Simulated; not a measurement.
# SnB2O6Cd, PBEsol: a self-consistent calculation at fixed positions

Program: an electronic-structure code (development build), plane waves with its own PAW datasets. The cell is a known structure type with other elements put in, then strained and with its atoms displaced. It was generated, and needn't be a real material.

## Input

Lengths are in Å, energies in eV and positions fractional. Keys for the starting density, mixing and convergence are left out.

```yaml
crystal:
  lattice:
    - [2.355387, 4.094044, -0.025771]
    - [-2.312214, 4.069118, -0.028387]
    - [-2.323839, 1.315001, 4.875503]
  atoms:
    - { symbol: Sn, position: [0.499018, 0.997285, 0.498939] }
    - { symbol: B, position: [0.267499, 0.458267, 0.814279] }
    - { symbol: B, position: [0.727873, 0.540447, 0.190524] }
    - { symbol: O, position: [0.527001, 0.236105, 0.737614] }
    - { symbol: O, position: [0.230412, 0.781143, 0.736781] }
    - { symbol: O, position: [0.974853, 0.495982, 0.735079] }
    - { symbol: O, position: [0.478825, 0.76, 0.266123] }
    - { symbol: O, position: [0.759445, 0.212448, 0.264186] }
    - { symbol: O, position: [0.025258, 0.497144, 0.263732] }
    - { symbol: Cd, position: [0.00438, 0.00276, 0.002806] }
kpoints:
  mp_grid: { grid: [5, 5, 4], shift: [0.0, 0.0, 0.5] }
magnetization:
  spin_polarized: false
scf:
  occupations: { method: fermi_dirac }
  lower_state_search: "off"
hamiltonian:
  pseudopotentials: { kind: paw }
  xc: pbesol
basis:
  ecutwfc: 420
```

## Result

- Free energy: -17804.9551 eV per cell, -1780.4955 eV per atom (its zero depends on the PAW datasets)
- Energy extrapolated to zero smearing: -17804.9551 eV per cell
- Valence electrons: 76
- k-points at the start of the run: 50
- Spin: not polarised

Electrons near each atom are the smooth valence density's integral over a sphere (radii in Å: Sn 1.40, B 1.15, O 0.95, Cd 1.40). The spheres may overlap, only waves up to 11 Å⁻¹ are summed, and the values aren't ionic charges.

| Atom | Electrons |
|---|---|
| Sn 1 | 12.53 |
| B 2 | 5.90 |
| B 3 | 5.87 |
| O 4 | 5.92 |
| O 5 | 5.96 |
| O 6 | 5.94 |
| O 7 | 5.97 |
| O 8 | 5.94 |
| O 9 | 5.93 |
| Cd 10 | 19.27 |

Long-wave Fourier components of the smooth valence density, as its integral over the cell times exp(-iG·r), in electrons:

| h k l | d, Å | Re | Im |
|---|---|---|---|
| 0 0 1 | 4.886 | 4.62 | -0.36 |
| 1 1 0 | 3.945 | 6.35 | -0.61 |
| 1 0 0 | 3.916 | 6.49 | -0.28 |
| 0 1 1 | 3.881 | 6.42 | -0.90 |
| 1 0 -1 | 3.567 | 14.3 | -0.60 |
| 1 1 1 | 3.545 | 14.0 | -0.41 |
| 0 1 0 | 3.545 | 14.0 | -0.28 |
| 1 1 -1 | 2.745 | 27.9 | -0.22 |
| 1 0 1 | 2.716 | 27.4 | -0.22 |
| 0 1 2 | 2.702 | 27.4 | -0.24 |
| 0 0 2 | 2.443 | -5.86 | -0.11 |
| 1 0 -2 | 2.385 | 4.14 | 0.22 |
| 0 1 -1 | 2.380 | 4.26 | -0.08 |
| 1 1 2 | 2.366 | 4.24 | -1.28 |

This state isn't known to be the ground state.
